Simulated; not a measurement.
# Pb2Ca2, PBE: a self-consistent calculation at fixed positions

Program: an electronic-structure code (development build), plane waves with its own PAW datasets. The cell is a known structure type with other elements put in, then strained and with its atoms displaced. It was generated, and needn't be a real material.

## Input

Lengths are in Å, energies in eV and positions fractional. Keys for the starting density, mixing and convergence are left out.

```yaml
crystal:
  lattice:
    - [-0.021845, 4.57023, 0.158103]
    - [4.697763, -0.021845, -0.001439]
    - [2.339612, 2.092611, -5.447245]
  atoms:
    - { symbol: Pb, position: [0.537488, 0.491742, 0.95493] }
    - { symbol: Pb, position: [0.176927, 0.786143, 0.553215] }
    - { symbol: Ca, position: [0.005273, 0.989052, 0.998471] }
    - { symbol: Ca, position: [0.745634, 0.341445, 0.499562] }
kpoints:
  mp_grid: { grid: [4, 4, 3], shift: [0.0, 0.5, 0.0] }
magnetization:
  spin_polarized: false
scf:
  occupations: { method: fermi_dirac }
  lower_state_search: "off"
hamiltonian:
  pseudopotentials: { kind: paw }
  xc: pbe
basis:
  ecutwfc: 420
```

## Result

- Free energy: -27447.7973 eV per cell, -6861.9493 eV per atom (its zero depends on the PAW datasets)
- Energy extrapolated to zero smearing: -27447.7522 eV per cell
- Valence electrons: 48
- k-points at the start of the run: 24
- Spin: not polarised

Electrons near each atom are the smooth valence density's integral over a sphere (radii in Å: Pb 1.40, Ca 1.40). The spheres may overlap, only waves up to 11 Å⁻¹ are summed, and the values aren't ionic charges.

| Atom | Electrons |
|---|---|
| Pb 1 | 12.13 |
| Pb 2 | 12.14 |
| Ca 3 | 8.46 |
| Ca 4 | 8.48 |

Long-wave Fourier components of the smooth valence density, as its integral over the cell times exp(-iG·r), in electrons:

| h k l | d, Å | Re | Im |
|---|---|---|---|
| 0 0 1 | 5.516 | 0.17 | 7.05 |
| 0 1 1 | 4.322 | -3.87 | -5.27 |
| 0 1 0 | 4.322 | -4.56 | 3.77 |
| 1 0 0 | 4.320 | 1.56 | 0.14 |
| 1 0 1 | 4.119 | -3.94 | 2.22 |
| 1 -1 0 | 3.288 | 2.53 | -11.5 |
| 1 1 1 | 3.258 | 0.86 | 4.97 |
| 1 0 -1 | 2.962 | -6.02 | 3.07 |
| 0 1 2 | 2.896 | 2.23 | -3.73 |
| 0 1 -1 | 2.896 | 2.11 | -0.66 |
| 1 -1 -1 | 2.887 | 19.5 | 4.67 |
| 1 1 0 | 2.866 | 23.9 | -2.27 |
| 1 0 2 | 2.773 | -2.83 | -3.74 |
| 1 -1 1 | 2.766 | 22.7 | 4.81 |

This state isn't known to be the ground state.
